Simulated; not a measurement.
# Sn2Zr6, r2SCAN: a self-consistent calculation at fixed positions

Program: an electronic-structure code (development build), plane waves with its own PAW datasets. The cell matches entry 1528001 of the Crystallography Open Database, at 1.011 times its volume per atom.

## Input

Lengths are in Å, energies in eV and positions fractional. Keys for the starting density, mixing and convergence are left out.

```yaml
crystal:
  lattice:
    - [5.650043, 0.0, 0.0]
    - [0.0, 5.650043, 0.0]
    - [0.0, 0.0, 5.650043]
  atoms:
    - { symbol: Sn, position: [0.0, 0.0, 0.0] }
    - { symbol: Sn, position: [0.5, 0.5, 0.5] }
    - { symbol: Zr, position: [0.25, 0.0, 0.5] }
    - { symbol: Zr, position: [0.5, 0.75, 0.0] }
    - { symbol: Zr, position: [0.75, 0.0, 0.5] }
    - { symbol: Zr, position: [0.5, 0.25, 0.0] }
    - { symbol: Zr, position: [0.0, 0.5, 0.75] }
    - { symbol: Zr, position: [0.0, 0.5, 0.25] }
kpoints:
  mp_grid: { grid: [3, 3, 3], shift: [0.5, 0.5, 0.5] }
magnetization:
  spin_polarized: false
scf:
  occupations: { method: fermi_dirac, width: 0.0288 }
  lower_state_search: "off"
hamiltonian:
  pseudopotentials: { kind: paw }
  xc: r2scan
basis:
  ecutwfc: 500
```

## Result

- Free energy: -37250.7428 eV per cell, -4656.3429 eV per atom (its zero depends on the PAW datasets)
- Energy extrapolated to zero smearing: -37250.7214 eV per cell
- Valence electrons: 100
- k-points at the start of the run: 4
- Spin: not polarised

Electrons near each atom are the smooth valence density's integral over a sphere (radii in Å: Sn 1.40, Zr 1.40). The spheres may overlap, only waves up to 11 Å⁻¹ are summed, and the values aren't ionic charges.

| Atom | Electrons |
|---|---|
| Sn 1 | 12.43 |
| Sn 2 | 12.43 |
| Zr 3 | 10.07 |
| Zr 4 | 10.07 |
| Zr 5 | 10.07 |
| Zr 6 | 10.07 |
| Zr 7 | 10.07 |
| Zr 8 | 10.07 |

Long-wave Fourier components of the smooth valence density, as its integral over the cell times exp(-iG·r), in electrons:

| h k l | d, Å | Re | Im |
|---|---|---|---|
| 0 1 1 | 3.995 | 4.47 | 0.00 |
| 0 1 -1 | 3.995 | 4.47 | 0.00 |
| 1 0 1 | 3.995 | 4.47 | 0.00 |
| 1 0 -1 | 3.995 | 4.47 | 0.00 |
| 1 1 0 | 3.995 | 4.47 | 0.00 |
| 1 -1 0 | 3.995 | 4.47 | 0.00 |
| 0 0 2 | 2.825 | 26.6 | 0.00 |
| 0 2 0 | 2.825 | 26.6 | 0.00 |
| 2 0 0 | 2.825 | 26.6 | 0.00 |
| 0 1 2 | 2.527 | 18.6 | 0.00 |
| 0 1 -2 | 2.527 | 18.6 | 0.00 |
| 0 2 1 | 2.527 | -18.6 | 0.00 |
| 0 2 -1 | 2.527 | -18.6 | 0.00 |
| 1 0 2 | 2.527 | -18.6 | 0.00 |

This state isn't known to be the ground state.
